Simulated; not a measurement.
# Pd, r2SCAN: a self-consistent calculation at fixed positions

Program: an electronic-structure code (development build), plane waves with its own PAW datasets. The system is an isolated atom, molecule or cluster in a periodic box.

## Input

Lengths are in Å, energies in eV and positions fractional. Keys for the starting density, mixing and convergence are left out.

```yaml
crystal:
  lattice:
    - [8.869988, 0.0, 0.0]
    - [0.0, 9.483406, 0.0]
    - [0.0, 0.0, 8.991002]
  atoms:
    - { symbol: Pd, position: [0.051833, 0.5158, 0.564722] }
kpoints:
  mp_grid: { grid: [1, 1, 1], shift: [0.0, 0.0, 0.0] }
magnetization:
  spin_polarized: false
scf:
  occupations: { method: fermi_dirac }
  lower_state_search: "off"
hamiltonian:
  pseudopotentials: { kind: paw }
  xc: r2scan
basis:
  ecutwfc: 500
```

## Result

- Free energy: -6981.6558 eV per cell, -6981.6558 eV per atom (its zero depends on the PAW datasets)
- Energy extrapolated to zero smearing: -6981.6438 eV per cell
- Valence electrons: 18
- k-points at the start of the run: 1
- Spin: not polarised

Electrons near each atom are the smooth valence density's integral over a sphere (radii in Å: Pd 1.40). The spheres may overlap, only waves up to 11 Å⁻¹ are summed, and the values aren't ionic charges.

| Atom | Electrons |
|---|---|
| Pd 1 | 17.04 |

Long-wave Fourier components of the smooth valence density, as its integral over the cell times exp(-iG·r), in electrons:

| h k l | d, Å | Re | Im |
|---|---|---|---|
| 0 1 0 | 9.483 | -17.1 | 1.70 |
| 0 0 1 | 8.991 | -15.7 | 6.76 |
| 1 0 0 | 8.870 | 16.2 | -5.46 |
| 0 1 1 | 6.525 | 14.3 | -7.92 |
| 0 1 -1 | 6.525 | 15.6 | 4.94 |
| 1 1 0 | 6.478 | -14.9 | 6.73 |
| 1 -1 0 | 6.478 | -15.9 | 3.66 |
| 1 0 1 | 6.314 | -12.1 | 10.9 |
| 1 0 -1 | 6.314 | -16.2 | -1.31 |
| 1 1 1 | 5.256 | 10.5 | -11.5 |
| 1 1 -1 | 5.256 | 15.6 | -0.28 |
| 1 -1 1 | 5.256 | 12.5 | -9.20 |
| 1 -1 -1 | 5.256 | 15.3 | 2.79 |
| 0 2 0 | 4.742 | 14.8 | -2.97 |

This state isn't known to be the ground state.
